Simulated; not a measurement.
# Cd4As4Na4, r2SCAN with spin-orbit coupling: a self-consistent calculation at fixed positions

Program: an electronic-structure code (development build), plane waves with its own PAW datasets. The cell is strained, with displaced atoms. It was generated, and needn't be a real material.

## Input

Lengths are in Å, energies in eV and positions fractional. Keys for the starting density, mixing and convergence are left out.

```yaml
crystal:
  lattice:
    - [7.763725, 0.022086, -0.00744]
    - [0.013034, 4.354844, 0.079145]
    - [-0.007899, 0.142394, 7.611853]
  atoms:
    - { symbol: Cd, position: [0.365321, 0.717922, 0.016763] }
    - { symbol: Cd, position: [0.148946, 0.262326, 0.542006] }
    - { symbol: Cd, position: [0.855493, 0.758609, 0.440973] }
    - { symbol: Cd, position: [0.635423, 0.209207, 0.922172] }
    - { symbol: As, position: [0.687445, 0.75762, 0.13674] }
    - { symbol: As, position: [0.760633, 0.255231, 0.643129] }
    - { symbol: As, position: [0.190527, 0.765167, 0.404055] }
    - { symbol: As, position: [0.292266, 0.291741, 0.88249] }
    - { symbol: Na, position: [0.469691, 0.750361, 0.632771] }
    - { symbol: Na, position: [0.03888, 0.238343, 0.161902] }
    - { symbol: Na, position: [0.000285, 0.880556, 0.845247] }
    - { symbol: Na, position: [0.534641, 0.213869, 0.332863] }
kpoints:
  mp_grid: { grid: [3, 4, 3], shift: [0.5, 0.0, 0.5] }
magnetization:
  noncollinear: true
  spin_orbit: true
scf:
  occupations: { method: methfessel_paxton, width: 0.1172 }
hamiltonian:
  pseudopotentials: { kind: paw_fr }
  xc: r2scan
basis:
  ecutwfc: 500
```

## Result

- Free energy: -58443.9996 eV per cell, -4870.3333 eV per atom (its zero depends on the PAW datasets)
- Energy extrapolated to zero smearing: -58443.9996 eV per cell
- Valence electrons: 176
- k-points at the start of the run: 19
- Spin: spinor wavefunctions, with every site's spin moment under 0.01 μB

Electrons near each atom are the smooth valence density's integral over a sphere (radii in Å: Cd 1.40, As 1.40, Na 1.40). The spheres may overlap, only waves up to 11 Å⁻¹ are summed, and the values aren't ionic charges.

| Atom | Electrons |
|---|---|
| Cd 1 | 19.02 |
| Cd 2 | 18.94 |
| Cd 3 | 18.82 |
| Cd 4 | 18.98 |
| As 5 | 14.21 |
| As 6 | 14.28 |
| As 7 | 14.35 |
| As 8 | 14.44 |
| Na 9 | 8.32 |
| Na 10 | 8.27 |
| Na 11 | 8.29 |
| Na 12 | 8.32 |

Long-wave Fourier components of the smooth valence density, as the integral over the cell of the density times exp(-iG·r), in electrons:

| h k l | d, Å | Re | Im |
|---|---|---|---|
| 1 0 0 | 7.764 | -5.04 | -1.61 |
| 0 0 1 | 7.608 | -1.82 | 5.48 |
| 1 0 -1 | 5.440 | -37.0 | 3.83 |
| 1 0 1 | 5.428 | -31.7 | -5.98 |
| 0 1 0 | 4.353 | 6.44 | -1.59 |
| 2 0 0 | 3.882 | -24.1 | -12.4 |
| 0 1 1 | 3.840 | 29.4 | -2.47 |
| 1 1 0 | 3.806 | 4.44 | 8.93 |
| 0 0 2 | 3.804 | 38.8 | 11.0 |
| 1 -1 0 | 3.787 | 4.44 | 9.20 |
| 0 1 -1 | 3.719 | -27.6 | -3.73 |
| 2 0 -1 | 3.461 | 10.3 | 9.44 |
| 2 0 1 | 3.455 | -0.33 | -1.01 |
| 1 1 1 | 3.447 | 10.4 | 15.5 |

This state isn't known to be the ground state.
